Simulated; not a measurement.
# Ni6Nb2Se8, PBE: a self-consistent calculation at fixed positions

Program: an electronic-structure code (development build), plane waves with its own PAW datasets. The cell is disordered. It was generated, and needn't be a real material.

## Input

Lengths are in Å, energies in eV and positions fractional. Keys for the starting density, mixing and convergence are left out.

```yaml
crystal:
  lattice:
    - [7.776469, -0.302119, 2.454649]
    - [0.741187, 8.171679, -0.359251]
    - [0.224174, -0.261586, 6.488501]
  atoms:
    - { symbol: Ni, position: [0.987356, 0.270719, 0.647913] }
    - { symbol: Ni, position: [0.768942, 0.886902, 0.711888] }
    - { symbol: Ni, position: [0.521271, 0.848641, 0.14684] }
    - { symbol: Ni, position: [0.342758, 0.176515, 0.056058] }
    - { symbol: Ni, position: [0.97723, 0.607025, 0.848997] }
    - { symbol: Ni, position: [0.118762, 0.006116, 0.850404] }
    - { symbol: Nb, position: [0.598621, 0.469678, 0.957325] }
    - { symbol: Nb, position: [0.415259, 0.332659, 0.493922] }
    - { symbol: Se, position: [0.719673, 0.135874, 0.098519] }
    - { symbol: Se, position: [0.755534, 0.527573, 0.442332] }
    - { symbol: Se, position: [0.238511, 0.72687, 0.020004] }
    - { symbol: Se, position: [0.844506, 0.83303, 0.242109] }
    - { symbol: Se, position: [0.121701, 0.534018, 0.380068] }
    - { symbol: Se, position: [0.463518, 0.765285, 0.586827] }
    - { symbol: Se, position: [0.008102, 0.328532, 0.084503] }
    - { symbol: Se, position: [0.108082, 0.950911, 0.408987] }
kpoints:
  mp_grid: { grid: [3, 3, 3], shift: [0.5, 0.0, 0.5] }
magnetization:
  spin_polarized: false
scf:
  occupations: { method: fermi_dirac }
  lower_state_search: "off"
hamiltonian:
  pseudopotentials: { kind: paw }
  xc: pbe
basis:
  ecutwfc: 420
```

## Result

- Free energy: -87878.6178 eV per cell, -5492.4136 eV per atom (its zero depends on the PAW datasets)
- Energy extrapolated to zero smearing: -87878.1730 eV per cell
- Valence electrons: 262
- k-points at the start of the run: 14
- Spin: not polarised

Electrons near each atom are the smooth valence density's integral over a sphere (radii in Å: Ni 1.38, Nb 1.40, Se 1.40). The spheres may overlap, only waves up to 11 Å⁻¹ are summed, and the values aren't ionic charges.

| Atom | Electrons |
|---|---|
| Ni 1 | 16.92 |
| Ni 2 | 16.88 |
| Ni 3 | 16.96 |
| Ni 4 | 16.90 |
| Ni 5 | 16.93 |
| Ni 6 | 16.91 |
| Nb 7 | 10.73 |
| Nb 8 | 10.73 |
| Se 9 | 14.67 |
| Se 10 | 14.67 |
| Se 11 | 14.70 |
| Se 12 | 14.67 |
| Se 13 | 14.69 |
| Se 14 | 14.62 |
| Se 15 | 14.65 |
| Se 16 | 14.64 |

Long-wave Fourier components of the smooth valence density, as its integral over the cell times exp(-iG·r), in electrons:

| h k l | d, Å | Re | Im |
|---|---|---|---|
| 0 1 0 | 8.168 | 9.35 | 19.1 |
| 1 0 0 | 7.672 | 32.8 | 1.19 |
| 0 0 1 | 6.093 | 21.7 | -7.04 |
| 1 0 1 | 5.830 | -7.11 | 9.67 |
| 1 1 0 | 5.789 | -17.6 | -16.5 |
| 1 -1 0 | 5.414 | 1.62 | 7.04 |
| 0 1 -1 | 5.132 | 18.8 | -10.3 |
| 1 -1 1 | 4.845 | -22.4 | 4.78 |
| 0 1 1 | 4.669 | 18.4 | -10.7 |
| 1 1 1 | 4.651 | 12.9 | 15.9 |
| 1 0 -1 | 4.137 | -3.25 | -27.5 |
| 0 2 0 | 4.084 | -10.3 | 21.6 |
| 2 0 1 | 3.896 | -8.60 | 11.2 |
| 1 1 -1 | 3.854 | -17.0 | 0.27 |

This state isn't known to be the ground state.
